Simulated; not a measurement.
# Gd4Bi2, PBE +U: a self-consistent calculation at fixed positions

Program: an electronic-structure code (development build), plane waves with its own PAW datasets. The cell is a known structure type with other elements put in, at an estimated volume. It was generated, and needn't be a real material.

## Input

Lengths are in Å, energies in eV and positions fractional. Keys for the starting density, mixing and convergence are left out.

```yaml
crystal:
  lattice:
    - [0.0, 4.97400949, 0.0]
    - [4.97400949, 0.0, 0.0]
    - [2.48700475, 2.48700475, -8.65380179]
  atoms:
    - { symbol: Gd, position: [0.5, 0.0, 0.0] }
    - { symbol: Gd, position: [0.0, 0.5, 0.0] }
    - { symbol: Gd, position: [0.32825, 0.32825, 0.3435] }
    - { symbol: Gd, position: [0.67175, 0.67175, 0.6565] }
    - { symbol: Bi, position: [0.13666, 0.13666, 0.72668] }
    - { symbol: Bi, position: [0.86334, 0.86334, 0.27332] }
kpoints:
  mp_grid: { grid: [4, 4, 2], shift: [0.5, 0.5, 0.0] }
magnetization:
  spin_polarized: true
scf:
  occupations: { method: fermi_dirac }
hamiltonian:
  pseudopotentials: { kind: paw }
  xc: pbe
  hubbard:
    projectors: all-electron-ortho-atomic
    sites: [{ species: Gd, l: f, u_eff: 6.63 }]
basis:
  ecutwfc: 420
```

## Result

- Free energy: -62124.8977 eV per cell, -10354.1496 eV per atom (its zero depends on the PAW datasets)
- Energy extrapolated to zero smearing: -62124.8207 eV per cell
- Valence electrons: 102
- k-points at the start of the run: 12
- Spin: collinear
- Total spin moment of the cell: about 31.9 μB

Electrons near each atom are the smooth valence density's integral over a sphere (radii in Å: Gd 1.40, Bi 1.40). The spheres may overlap, only waves up to 11 Å⁻¹ are summed, and the values aren't ionic charges. The spin moments are the program's own, from other spheres that don't overlap.

| Atom | Electrons | Spin moment, μB |
|---|---|---|
| Gd 1 | 15.68 | 7.62 |
| Gd 2 | 15.68 | 7.62 |
| Gd 3 | 15.54 | 7.46 |
| Gd 4 | 15.54 | 7.46 |
| Bi 5 | 12.92 | -0.10 |
| Bi 6 | 12.92 | -0.10 |

Long-wave Fourier components of the smooth valence density, as its integral over the cell times exp(-iG·r), in electrons:

| h k l | d, Å | Re | Im |
|---|---|---|---|
| 0 0 1 | 8.654 | 10.8 | 0.00 |
| 0 1 0 | 4.780 | 1.69 | 0.00 |
| 0 1 1 | 4.780 | 1.69 | 0.00 |
| 1 0 0 | 4.780 | 1.69 | 0.00 |
| 1 0 1 | 4.780 | 1.69 | 0.00 |
| 0 0 2 | 4.327 | -4.14 | 0.00 |
| 0 1 2 | 3.767 | 7.64 | 0.00 |
| 0 1 -1 | 3.767 | 7.64 | 0.00 |
| 1 0 2 | 3.767 | 7.64 | 0.00 |
| 1 0 -1 | 3.767 | 7.64 | 0.00 |
| 1 -1 0 | 3.517 | 18.5 | 0.00 |
| 1 1 1 | 3.517 | 18.5 | 0.00 |
| 1 -1 1 | 3.258 | -36.8 | 0.00 |
| 1 -1 -1 | 3.258 | -36.8 | 0.00 |

This state isn't known to be the ground state.
